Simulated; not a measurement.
# TeBrBi, PBE: a self-consistent calculation at fixed positions

Program: an electronic-structure code (development build), plane waves with its own PAW datasets. The cell is a known structure type with other elements put in, then strained and with its atoms displaced. It was generated, and needn't be a real material.

## Input

Lengths are in Å, energies in eV and positions fractional. Keys for the starting density, mixing and convergence are left out.

```yaml
crystal:
  lattice:
    - [4.103369, -0.05666, -0.039477]
    - [-2.100754, 3.611052, -0.006694]
    - [-0.062086, -0.048001, 6.476901]
  atoms:
    - { symbol: Te, position: [0.701705, 0.342084, 0.4274] }
    - { symbol: Br, position: [0.33763, 0.69912, 0.724302] }
    - { symbol: Bi, position: [0.030326, 0.058147, 0.011658] }
kpoints:
  mp_grid: { grid: [5, 5, 3], shift: [0.0, 0.0, 0.5] }
magnetization:
  spin_polarized: false
scf:
  occupations: { method: fermi_dirac }
  lower_state_search: "off"
hamiltonian:
  pseudopotentials: { kind: paw }
  xc: pbe
basis:
  ecutwfc: 420
```

## Result

- Free energy: -22158.9038 eV per cell, -7386.3013 eV per atom (its zero depends on the PAW datasets)
- Energy extrapolated to zero smearing: -22158.8745 eV per cell
- Valence electrons: 38
- k-points at the start of the run: 38
- Spin: not polarised

Electrons near each atom are the smooth valence density's integral over a sphere (radii in Å: Te 1.40, Br 1.40, Bi 1.40). The spheres may overlap, only waves up to 11 Å⁻¹ are summed, and the values aren't ionic charges.

| Atom | Electrons |
|---|---|
| Te 1 | 13.93 |
| Br 2 | 6.05 |
| Bi 3 | 12.60 |

Long-wave Fourier components of the smooth valence density, as its integral over the cell times exp(-iG·r), in electrons:

| h k l | d, Å | Re | Im |
|---|---|---|---|
| 0 0 1 | 6.475 | -0.87 | -1.54 |
| 1 -1 0 | 3.603 | -0.08 | -3.84 |
| 0 1 0 | 3.581 | 1.60 | -8.75 |
| 1 0 0 | 3.518 | 3.86 | 5.32 |
| 0 0 2 | 3.238 | 11.4 | 5.73 |
| 1 -1 -1 | 3.161 | 19.5 | 7.64 |
| 0 1 -1 | 3.154 | 19.3 | 3.10 |
| 1 -1 1 | 3.136 | 8.34 | 7.95 |
| 1 0 -1 | 3.123 | 4.29 | -8.54 |
| 0 1 1 | 3.114 | 5.83 | 4.73 |
| 1 0 1 | 3.060 | 16.9 | -10.1 |
| 0 1 -2 | 2.420 | -1.58 | -3.66 |
| 1 -1 -2 | 2.420 | -1.08 | 0.50 |
| 1 0 -2 | 2.412 | 11.5 | 6.97 |

This state isn't known to be the ground state.
